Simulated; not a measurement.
# Cd2Sn2Li4S8, a composed functional: a self-consistent calculation at fixed positions

Program: an electronic-structure code (development build), plane waves with its own PAW datasets. The cell is a known structure type with other elements put in, at an estimated volume. It was generated, and needn't be a real material.

## Input

Lengths are in Å, energies in eV and positions fractional. Keys for the starting density, mixing and convergence are left out.

```yaml
crystal:
  lattice:
    - [7.845238, 0.0, 0.0]
    - [0.0, 6.945267, 0.0]
    - [0.0, 0.0, 6.457563]
  atoms:
    - { symbol: Cd, position: [0.0, 0.85255, 0.37172] }
    - { symbol: Cd, position: [0.5, 0.14745, 0.87172] }
    - { symbol: Sn, position: [0.5, 0.82613, 0.37507] }
    - { symbol: Sn, position: [0.0, 0.17387, 0.87507] }
    - { symbol: Li, position: [0.7546, 0.6689, 0.877] }
    - { symbol: Li, position: [0.7454, 0.3311, 0.377] }
    - { symbol: Li, position: [0.2454, 0.6689, 0.877] }
    - { symbol: Li, position: [0.2546, 0.3311, 0.377] }
    - { symbol: S, position: [0.0, 0.86589, 0.77174] }
    - { symbol: S, position: [0.5, 0.13411, 0.27174] }
    - { symbol: S, position: [0.72929, 0.66872, 0.25376] }
    - { symbol: S, position: [0.77071, 0.33128, 0.75376] }
    - { symbol: S, position: [0.27071, 0.66872, 0.25376] }
    - { symbol: S, position: [0.22929, 0.33128, 0.75376] }
    - { symbol: S, position: [0.5, 0.80719, 0.72108] }
    - { symbol: S, position: [0.0, 0.19281, 0.22108] }
kpoints:
  mp_grid: { grid: [3, 3, 3], shift: [0.0, 0.0, 0.5] }
magnetization:
  spin_polarized: false
scf:
  occupations: { method: fermi_dirac }
  lower_state_search: "off"
hamiltonian:
  pseudopotentials: { kind: paw }
  xc:
    exchange: { pbe: { weight: 1.0, kappa: 0.54, mu: 0.1322 } }
    correlation: pbesol
basis:
  ecutwfc: 420
```

## Result

- Free energy: -36194.3542 eV per cell, -2262.1471 eV per atom (its zero depends on the PAW datasets)
- Energy extrapolated to zero smearing: -36194.3542 eV per cell
- Valence electrons: 128
- k-points at the start of the run: 8
- Spin: not polarised

Electrons near each atom are the smooth valence density's integral over a sphere (radii in Å: Cd 1.40, Sn 1.40, Li 1.40, S 1.32). The spheres may overlap, only waves up to 11 Å⁻¹ are summed, and the values aren't ionic charges.

| Atom | Electrons |
|---|---|
| Cd 1 | 18.70 |
| Cd 2 | 18.70 |
| Sn 3 | 12.88 |
| Sn 4 | 12.88 |
| Li 5 | 2.83 |
| Li 6 | 2.83 |
| Li 7 | 2.83 |
| Li 8 | 2.83 |
| S 9 | 5.46 |
| S 10 | 5.46 |
| S 11 | 5.45 |
| S 12 | 5.45 |
| S 13 | 5.45 |
| S 14 | 5.45 |
| S 15 | 5.48 |
| S 16 | 5.48 |

Long-wave Fourier components of the smooth valence density, as its integral over the cell times exp(-iG·r), in electrons:

| h k l | d, Å | Re | Im |
|---|---|---|---|
| 0 1 0 | 6.945 | 28.6 | 0.00 |
| 1 1 0 | 5.200 | 0.00 | 3.89 |
| 1 -1 0 | 5.200 | 0.00 | -3.89 |
| 1 0 1 | 4.986 | -4.77 | -6.28 |
| 1 0 -1 | 4.986 | -4.77 | 6.28 |
| 0 1 1 | 4.729 | 27.8 | -27.2 |
| 0 1 -1 | 4.729 | -27.8 | -27.2 |
| 1 1 1 | 4.050 | -5.47 | -5.82 |
| 1 1 -1 | 4.050 | -5.47 | 5.82 |
| 1 -1 1 | 4.050 | -5.47 | -5.82 |
| 1 -1 -1 | 4.050 | -5.47 | 5.82 |
| 2 0 0 | 3.923 | 42.3 | 0.00 |
| 0 2 0 | 3.473 | -35.4 | 0.00 |
| 2 1 0 | 3.416 | 42.3 | 0.00 |

This state isn't known to be the ground state.
